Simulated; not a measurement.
# Yb6Sb2O6, a composed functional: a self-consistent calculation at fixed positions

Program: an electronic-structure code (development build), plane waves with its own PAW datasets. The cell is a known structure type with other elements put in, at an estimated volume. It was generated, and needn't be a real material.

## Input

Lengths are in Å, energies in eV and positions fractional. Keys for the starting density, mixing and convergence are left out.

```yaml
crystal:
  lattice:
    - [0.0, 3.770589, 0.0]
    - [6.419809, -1.885295, 0.0]
    - [-0.972531, 1.885295, -10.153588]
  atoms:
    - { symbol: Yb, position: [0.11994, 0.79659, 0.55671] }
    - { symbol: Yb, position: [0.88006, 0.20341, 0.44329] }
    - { symbol: Yb, position: [0.34264, 0.89186, 0.20658] }
    - { symbol: Yb, position: [0.65736, 0.10814, 0.79342] }
    - { symbol: Yb, position: [0.8723, 0.64608, 0.90148] }
    - { symbol: Yb, position: [0.1277, 0.35392, 0.09852] }
    - { symbol: Sb, position: [0.38204, 0.44508, 0.681] }
    - { symbol: Sb, position: [0.61796, 0.55492, 0.319] }
    - { symbol: O, position: [0.3132, 0.0343, 0.4079] }
    - { symbol: O, position: [0.6868, 0.9657, 0.5921] }
    - { symbol: O, position: [0.3341, 0.6851, 0.0169] }
    - { symbol: O, position: [0.6659, 0.3149, 0.9831] }
    - { symbol: O, position: [0.9355, 0.064, 0.193] }
    - { symbol: O, position: [0.0645, 0.936, 0.807] }
kpoints:
  mp_grid: { grid: [5, 3, 2], shift: [0.0, 0.5, 0.0] }
magnetization:
  spin_polarized: false
scf:
  occupations: { method: fermi_dirac }
  lower_state_search: standard
hamiltonian:
  pseudopotentials: { kind: paw }
  xc: { exchange: r2scan, correlation: pbesol }
basis:
  ecutwfc: 500
```

## Result

- Free energy: -99364.3182 eV per cell, -7097.4513 eV per atom (its zero depends on the PAW datasets)
- Energy extrapolated to zero smearing: -99363.8254 eV per cell
- Valence electrons: 210
- k-points at the start of the run: 16
- Spin: not polarised

Electrons near each atom are the smooth valence density's integral over a sphere (radii in Å: Yb 1.40, Sb 1.40, O 0.95). The spheres may overlap, only waves up to 11 Å⁻¹ are summed, and the values aren't ionic charges.

| Atom | Electrons |
|---|---|
| Yb 1 | 22.11 |
| Yb 2 | 22.11 |
| Yb 3 | 22.21 |
| Yb 4 | 22.21 |
| Yb 5 | 22.17 |
| Yb 6 | 22.17 |
| Sb 7 | 13.24 |
| Sb 8 | 13.24 |
| O 9 | 5.82 |
| O 10 | 5.82 |
| O 11 | 5.76 |
| O 12 | 5.76 |
| O 13 | 5.76 |
| O 14 | 5.76 |

Long-wave Fourier components of the smooth valence density, as its integral over the cell times exp(-iG·r), in electrons:

| h k l | d, Å | Re | Im |
|---|---|---|---|
| 0 0 1 | 10.154 | 0.75 | 0.00 |
| 0 1 0 | 6.391 | 12.3 | 0.00 |
| 0 1 -1 | 5.657 | -18.9 | 0.00 |
| 0 1 1 | 5.190 | -27.7 | 0.00 |
| 0 0 2 | 5.077 | 0.33 | 0.00 |
| 0 1 -2 | 4.174 | -21.8 | 0.00 |
| 0 1 2 | 3.802 | -14.7 | 0.00 |
| 1 0 0 | 3.577 | 16.6 | 0.00 |
| 1 -1 1 | 3.577 | 16.6 | 0.00 |
| 1 -1 0 | 3.544 | -26.8 | 0.00 |
| 1 0 1 | 3.544 | -26.8 | 0.00 |
| 0 0 3 | 3.385 | -31.1 | 0.00 |
| 1 0 -1 | 3.226 | 22.4 | 0.00 |
| 1 -1 2 | 3.226 | 22.4 | 0.00 |

This state isn't known to be the ground state.
